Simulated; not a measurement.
# ZnF, HSE06: a self-consistent calculation at fixed positions

Program: an electronic-structure code (development build), plane waves with its own PAW datasets. The cell is a known structure type with other elements put in, at an estimated volume. It was generated, and needn't be a real material.

## Input

Lengths are in Å, energies in eV and positions fractional. Keys for the starting density, mixing and convergence are left out.

```yaml
crystal:
  lattice:
    - [0.0, 2.398779, 2.398779]
    - [2.398779, 0.0, 2.398779]
    - [2.398779, 2.398779, 0.0]
  atoms:
    - { symbol: Zn, position: [0.0, 0.0, 0.0] }
    - { symbol: F, position: [0.25, 0.25, 0.25] }
kpoints:
  mp_grid: { grid: [4, 4, 4], shift: [0, 0, 0] }
magnetization:
  spin_polarized: false
scf:
  occupations: { method: fermi_dirac }
hamiltonian:
  pseudopotentials: { kind: paw }
  xc: hse06
basis:
  ecutwfc: 420
```

## Result

The hybrid ran on the mesh above. Its free energy and density were then corrected to a 6×6×6 mesh, by adding the change that a PBE run showed between the two meshes.

- Free energy: -4126.3333 eV per cell, -2063.1666 eV per atom (its zero depends on the PAW datasets)
- Valence electrons: 19
- k-points at the start of the run: 8
- Spin: not polarised

Electrons near each atom are the smooth valence density's integral over a sphere (radii in Å: Zn 1.40, F 0.96). The spheres may overlap, only waves up to 11 Å⁻¹ are summed, and the values aren't ionic charges.

| Atom | Electrons |
|---|---|
| Zn 1 | 11.18 |
| F 2 | 6.76 |

Long-wave Fourier components of the smooth valence density, as its integral over the cell times exp(-iG·r), in electrons:

| h k l | d, Å | Re | Im |
|---|---|---|---|
| 0 0 1 | 2.770 | 8.05 | -5.20 |
| 0 1 0 | 2.770 | 8.05 | -5.20 |
| 1 0 0 | 2.770 | 8.05 | -5.20 |
| 1 1 1 | 2.770 | 8.05 | 5.20 |
| 0 1 1 | 2.399 | 2.66 | 0.00 |
| 1 0 1 | 2.399 | 2.66 | 0.00 |
| 1 1 0 | 2.399 | 2.66 | 0.00 |
| 0 1 -1 | 1.696 | 8.89 | 0.00 |
| 1 0 -1 | 1.696 | 8.89 | 0.00 |
| 1 1 2 | 1.696 | 8.89 | 0.00 |
| 1 2 1 | 1.696 | 8.89 | 0.00 |
| 1 -1 0 | 1.696 | 8.89 | 0.00 |
| 2 1 1 | 1.696 | 8.89 | 0.00 |
| 0 1 2 | 1.446 | 4.76 | 2.49 |

This state isn't known to be the ground state.
